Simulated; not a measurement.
# O2Mn2Cs2, a composed functional: a self-consistent calculation at fixed positions

Program: an electronic-structure code (development build), plane waves with its own PAW datasets. The cell is a known structure type with other elements put in, at an estimated volume. It was generated, and needn't be a real material.

## Input

Lengths are in Å, energies in eV and positions fractional. Keys for the starting density, mixing and convergence are left out.

```yaml
crystal:
  lattice:
    - [5.84717302, 0.0, 0.0]
    - [2.92358651, -5.0740253, 0.0]
    - [0.0, 0.0, -5.04131538]
  atoms:
    - { symbol: O, position: [0.8739, 0.2522, 0.75] }
    - { symbol: O, position: [0.1261, 0.7478, 0.25] }
    - { symbol: Mn, position: [0.0, 0.0, 0.0] }
    - { symbol: Mn, position: [0.0, 0.0, 0.5] }
    - { symbol: Cs, position: [0.3285, 0.343, 0.75] }
    - { symbol: Cs, position: [0.6715, 0.657, 0.25] }
kpoints:
  mp_grid: { grid: [4, 4, 4], shift: [0.0, 0.0, 0.5] }
magnetization:
  spin_polarized: false
scf:
  occupations: { method: gaussian, width: 0.1564 }
  lower_state_search: "off"
hamiltonian:
  pseudopotentials: { kind: paw }
  xc: { exchange: slater, correlation: lyp }
basis:
  ecutwfc: 420
```

## Result

- Free energy: -19599.2049 eV per cell, -3266.5341 eV per atom (its zero depends on the PAW datasets)
- Energy extrapolated to zero smearing: -19599.1395 eV per cell
- Valence electrons: 60
- k-points at the start of the run: 14
- Spin: not polarised

Electrons near each atom are the smooth valence density's integral over a sphere (radii in Å: O 0.95, Mn 1.40, Cs 1.40). The spheres may overlap, only waves up to 11 Å⁻¹ are summed, and the values aren't ionic charges.

| Atom | Electrons |
|---|---|
| O 1 | 5.66 |
| O 2 | 5.66 |
| Mn 3 | 15.26 |
| Mn 4 | 15.26 |
| Cs 5 | 6.67 |
| Cs 6 | 6.67 |

Long-wave Fourier components of the smooth valence density, as its integral over the cell times exp(-iG·r), in electrons:

| h k l | d, Å | Re | Im |
|---|---|---|---|
| 0 1 0 | 5.074 | 19.3 | 0.00 |
| 1 0 0 | 5.066 | 28.0 | 0.00 |
| 1 1 0 | 5.066 | 28.0 | 0.00 |
| 0 1 1 | 3.576 | 16.3 | 0.00 |
| 0 1 -1 | 3.576 | -16.3 | 0.00 |
| 1 0 1 | 3.574 | 0.24 | 0.00 |
| 1 0 -1 | 3.574 | -0.24 | 0.00 |
| 1 1 1 | 3.574 | -0.24 | 0.00 |
| 1 1 -1 | 3.574 | 0.24 | 0.00 |
| 1 2 0 | 2.928 | 19.6 | 0.00 |
| 1 -1 0 | 2.928 | 19.6 | 0.00 |
| 2 1 0 | 2.924 | 34.4 | 0.00 |
| 0 2 0 | 2.537 | 9.18 | 0.00 |
| 2 0 0 | 2.533 | 16.0 | 0.00 |

This state isn't known to be the ground state.
